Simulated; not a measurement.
# Pb3Ce, PBE: a self-consistent calculation at fixed positions

Program: an electronic-structure code (development build), plane waves with its own PAW datasets. The cell is a slab in vacuum. It was generated, and needn't be a real material.

## Input

Lengths are in Å, energies in eV and positions fractional. Keys for the starting density, mixing and convergence are left out.

```yaml
crystal:
  lattice:
    - [4.633126, 0.0, 0.0]
    - [0.259241, 4.926502, 0.0]
    - [0.0, 0.0, 19.37920212]
  atoms:
    - { symbol: Pb, position: [0.482208, 0.020028, 0.44378338] }
    - { symbol: Pb, position: [0.506463, 0.521739, 0.56138545] }
    - { symbol: Pb, position: [0.99214, 0.455306, 0.43861455] }
    - { symbol: Ce, position: [0.012897, 0.987588, 0.55540472] }
kpoints:
  mp_grid: { grid: [4, 4, 1], shift: [0.5, 0.0, 0.0] }
magnetization:
  spin_polarized: true
scf:
  occupations: { method: fermi_dirac }
hamiltonian:
  pseudopotentials: { kind: paw }
  xc: pbe
efield:
  axis: 3
  dipole_correction: true
  amplitude: -0.031
basis:
  ecutwfc: 420
```

## Result

- Free energy: -42294.1863 eV per cell, -10573.5466 eV per atom (its zero depends on the PAW datasets)
- Energy extrapolated to zero smearing: -42294.0492 eV per cell
- Valence electrons: 54
- k-points at the start of the run: 8
- Spin: collinear
- Total spin moment of the cell: about 1.0 μB

Electrons near each atom are the smooth valence density's integral over a sphere (radii in Å: Pb 1.40, Ce 1.40). The spheres may overlap, only waves up to 11 Å⁻¹ are summed, and the values aren't ionic charges. The spin moments are the program's own, from other spheres that don't overlap.

| Atom | Electrons | Spin moment, μB |
|---|---|---|
| Pb 1 | 12.08 | 0.01 |
| Pb 2 | 12.10 | 0.01 |
| Pb 3 | 12.03 | 0.00 |
| Ce 4 | 9.37 | 0.90 |

Long-wave Fourier components of the smooth valence density, as its integral over the cell times exp(-iG·r), in electrons:

| h k l | d, Å | Re | Im |
|---|---|---|---|
| 0 0 1 | 19.379 | -49.4 | -0.80 |
| 0 0 2 | 9.690 | 36.9 | 1.56 |
| 0 0 3 | 6.460 | -20.4 | -2.18 |
| 0 1 0 | 4.926 | -2.43 | -2.23 |
| 0 0 4 | 4.845 | 3.86 | 2.52 |
| 0 1 1 | 4.775 | -0.31 | 0.81 |
| 0 1 -1 | 4.775 | 4.30 | 3.29 |
| 1 0 0 | 4.627 | -2.88 | -0.83 |
| 1 0 1 | 4.500 | 2.49 | -1.01 |
| 1 0 -1 | 4.500 | 2.80 | 2.58 |
| 0 1 2 | 4.391 | 3.26 | 0.69 |
| 0 1 -2 | 4.391 | -4.94 | -3.80 |
| 1 0 2 | 4.175 | -1.75 | 2.41 |
| 1 0 -2 | 4.175 | -2.31 | -3.73 |

This state isn't known to be the ground state. An open f shell has many self-consistent states, and a run often ends in a higher one.
